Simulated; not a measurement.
# N2Ir2Br2, a composed functional: a self-consistent calculation at fixed positions

Program: an electronic-structure code (development build), plane waves with its own PAW datasets. The cell is a known structure type with other elements put in, then strained and with its atoms displaced. It was generated, and needn't be a real material.

## Input

Lengths are in Å, energies in eV and positions fractional. Keys for the starting density, mixing and convergence are left out.

```yaml
crystal:
  lattice:
    - [3.755156, -0.064114, -0.002673]
    - [-0.064114, 3.701627, -0.032557]
    - [-0.005388, -0.065626, 7.713003]
  atoms:
    - { symbol: "N", position: [0.990052, 0.038517, 0.015317] }
    - { symbol: "N", position: [0.482008, 0.524034, 0.995886] }
    - { symbol: Ir, position: [0.034772, 0.553957, 0.147073], spin: 1.0 }
    - { symbol: Ir, position: [0.497403, 0.977985, 0.857657], spin: -1.0 }
    - { symbol: Br, position: [0.966831, 0.505245, 0.66144] }
    - { symbol: Br, position: [0.464366, 0.0411, 0.338133] }
kpoints:
  mp_grid: { grid: [5, 5, 3], shift: [0, 0, 0] }
magnetization:
  spin_polarized: true
scf:
  occupations: { method: fermi_dirac }
hamiltonian:
  pseudopotentials: { kind: paw }
  xc:
    exchange: pbe
    correlation: pbe
    exx: { coeff: 0.279, omega: 0.124 }
basis:
  ecutwfc: 420
```

## Result

- Free energy: -30205.6192 eV per cell, -5034.2699 eV per atom (its zero depends on the PAW datasets)
- Energy extrapolated to zero smearing: -30205.6145 eV per cell
- Valence electrons: 58
- k-points at the start of the run: 38
- Spin: collinear
- Total spin moment of the cell: about 0.0 μB

Electrons near each atom are the smooth valence density's integral over a sphere (radii in Å: N 1.02, Ir 1.40, Br 1.40). The spheres may overlap, only waves up to 11 Å⁻¹ are summed, and the values aren't ionic charges. The spin moments are the program's own, from other spheres that don't overlap.

| Atom | Electrons | Spin moment, μB |
|---|---|---|
| N 1 | 4.67 | 0.10 |
| N 2 | 4.73 | 0.04 |
| Ir 3 | 15.78 | 0.35 |
| Ir 4 | 15.70 | -0.43 |
| Br 5 | 6.02 | -0.07 |
| Br 6 | 6.02 | 0.06 |

Long-wave Fourier components of the smooth valence density, as its integral over the cell times exp(-iG·r), in electrons:

| h k l | d, Å | Re | Im |
|---|---|---|---|
| 0 0 1 | 7.712 | 21.9 | -0.60 |
| 0 0 2 | 3.856 | -1.58 | -0.39 |
| 1 0 0 | 3.753 | -0.24 | -3.01 |
| 0 1 0 | 3.700 | 0.34 | 4.32 |
| 1 0 -1 | 3.377 | 2.54 | 9.91 |
| 1 0 1 | 3.373 | -3.45 | -13.2 |
| 0 1 -1 | 3.358 | -0.21 | -7.16 |
| 0 1 1 | 3.313 | 1.30 | 13.4 |
| 0 1 -2 | 2.693 | -1.75 | -20.8 |
| 1 0 -2 | 2.692 | 0.23 | 21.8 |
| 1 0 2 | 2.687 | -1.22 | -20.9 |
| 1 -1 0 | 2.681 | -15.9 | 0.17 |
| 0 1 2 | 2.647 | 2.32 | 18.2 |
| 1 1 0 | 2.591 | -13.8 | 2.28 |

This state isn't known to be the ground state.
